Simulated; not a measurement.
# Ir3Cs, PBE: a self-consistent calculation at fixed positions

Program: an electronic-structure code (development build), plane waves with its own PAW datasets. The cell is a known structure type with other elements put in, at an estimated volume. It was generated, and needn't be a real material.

## Input

Lengths are in Å, energies in eV and positions fractional. Keys for the starting density, mixing and convergence are left out.

```yaml
crystal:
  lattice:
    - [4.453776, 0.0, 0.0]
    - [0.0, 4.453776, 0.0]
    - [0.0, 0.0, 4.453776]
  atoms:
    - { symbol: Ir, position: [0.0, 0.5, 0.5] }
    - { symbol: Ir, position: [0.5, 0.0, 0.5] }
    - { symbol: Ir, position: [0.5, 0.5, 0.0] }
    - { symbol: Cs, position: [0.0, 0.0, 0.0] }
kpoints:
  mp_grid: { grid: [4, 4, 4], shift: [0.5, 0.5, 0.5] }
magnetization:
  spin_polarized: false
scf:
  occupations: { method: gaussian, width: 0.162 }
  lower_state_search: "off"
hamiltonian:
  pseudopotentials: { kind: paw }
  xc: pbe
basis:
  ecutwfc: 420
```

## Result

- Free energy: -41468.5608 eV per cell, -10367.1402 eV per atom (its zero depends on the PAW datasets)
- Energy extrapolated to zero smearing: -41468.5060 eV per cell
- Valence electrons: 60
- k-points at the start of the run: 4
- Spin: not polarised

Electrons near each atom are the smooth valence density's integral over a sphere (radii in Å: Ir 1.40, Cs 1.40). The spheres may overlap, only waves up to 11 Å⁻¹ are summed, and the values aren't ionic charges.

| Atom | Electrons |
|---|---|
| Ir 1 | 15.50 |
| Ir 2 | 15.50 |
| Ir 3 | 15.50 |
| Cs 4 | 6.81 |

Long-wave Fourier components of the smooth valence density, as its integral over the cell times exp(-iG·r), in electrons:

| h k l | d, Å | Re | Im |
|---|---|---|---|
| 0 0 1 | 4.454 | -7.83 | 0.00 |
| 0 1 0 | 4.454 | -7.83 | 0.00 |
| 1 0 0 | 4.454 | -7.83 | 0.00 |
| 0 1 1 | 3.149 | -7.12 | 0.00 |
| 0 1 -1 | 3.149 | -7.12 | 0.00 |
| 1 0 1 | 3.149 | -7.12 | 0.00 |
| 1 0 -1 | 3.149 | -7.12 | 0.00 |
| 1 1 0 | 3.149 | -7.12 | 0.00 |
| 1 -1 0 | 3.149 | -7.12 | 0.00 |
| 1 1 1 | 2.571 | 27.0 | 0.00 |
| 1 1 -1 | 2.571 | 27.0 | 0.00 |
| 1 -1 1 | 2.571 | 27.0 | 0.00 |
| 1 -1 -1 | 2.571 | 27.0 | 0.00 |
| 0 0 2 | 2.227 | 21.6 | 0.00 |

This state isn't known to be the ground state.
